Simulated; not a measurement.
# Pt2Mg6Cs2, PBEsol: a self-consistent calculation at fixed positions

Program: an electronic-structure code (development build), plane waves with its own PAW datasets. The cell is a known structure type with other elements put in, at an estimated volume. It was generated, and needn't be a real material.

## Input

Lengths are in Å, energies in eV and positions fractional. Keys for the starting density, mixing and convergence are left out.

```yaml
crystal:
  lattice:
    - [0.0, 6.928173, 0.0]
    - [6.928173, 0.0, 0.0]
    - [3.464087, 3.464087, -5.056463]
  atoms:
    - { symbol: Pt, position: [0.0, 0.0, 0.0] }
    - { symbol: Pt, position: [0.5, 0.5, 0.0] }
    - { symbol: Mg, position: [0.2258, 0.2258, 0.0] }
    - { symbol: Mg, position: [0.2258, 0.7742, 0.0] }
    - { symbol: Mg, position: [0.7742, 0.7742, 0.0] }
    - { symbol: Mg, position: [0.7742, 0.2258, 0.0] }
    - { symbol: Mg, position: [0.7139, 0.7139, 0.5722] }
    - { symbol: Mg, position: [0.2861, 0.2861, 0.4278] }
    - { symbol: Cs, position: [0.75, 0.25, 0.5] }
    - { symbol: Cs, position: [0.25, 0.75, 0.5] }
kpoints:
  mp_grid: { grid: [3, 3, 4], shift: [0.5, 0.5, 0.0] }
magnetization:
  spin_polarized: false
scf:
  occupations: { method: fermi_dirac }
  lower_state_search: "off"
hamiltonian:
  pseudopotentials: { kind: paw }
  xc: pbesol
basis:
  ecutwfc: 420
```

## Result

- Free energy: -47409.6978 eV per cell, -4740.9698 eV per atom (its zero depends on the PAW datasets)
- Energy extrapolated to zero smearing: -47409.6332 eV per cell
- Valence electrons: 114
- k-points at the start of the run: 14
- Spin: not polarised

Electrons near each atom are the smooth valence density's integral over a sphere (radii in Å: Pt 1.40, Mg 1.40, Cs 1.40). The spheres may overlap, only waves up to 11 Å⁻¹ are summed, and the values aren't ionic charges.

| Atom | Electrons |
|---|---|
| Pt 1 | 17.43 |
| Pt 2 | 17.29 |
| Mg 3 | 9.39 |
| Mg 4 | 9.39 |
| Mg 5 | 9.39 |
| Mg 6 | 9.39 |
| Mg 7 | 9.40 |
| Mg 8 | 9.40 |
| Cs 9 | 6.73 |
| Cs 10 | 6.73 |

Long-wave Fourier components of the smooth valence density, as its integral over the cell times exp(-iG·r), in electrons:

| h k l | d, Å | Re | Im |
|---|---|---|---|
| 0 1 1 | 5.716 | 1.38 | 0.00 |
| 1 0 0 | 5.716 | 1.38 | 0.00 |
| 1 0 1 | 5.716 | 1.38 | 0.00 |
| 0 1 0 | 5.716 | 1.38 | 0.00 |
| 0 0 1 | 5.056 | 37.5 | 0.00 |
| 1 1 1 | 4.899 | 36.3 | 0.00 |
| 1 -1 0 | 4.899 | 36.3 | 0.00 |
| 1 -1 -1 | 3.518 | 19.9 | 0.00 |
| 1 1 0 | 3.518 | 19.9 | 0.00 |
| 1 1 2 | 3.518 | 19.9 | 0.00 |
| 1 -1 1 | 3.518 | 19.9 | 0.00 |
| 0 2 1 | 3.464 | 18.7 | 0.00 |
| 2 0 1 | 3.464 | 18.7 | 0.00 |
| 0 1 2 | 3.031 | 13.3 | 0.00 |

This state isn't known to be the ground state.
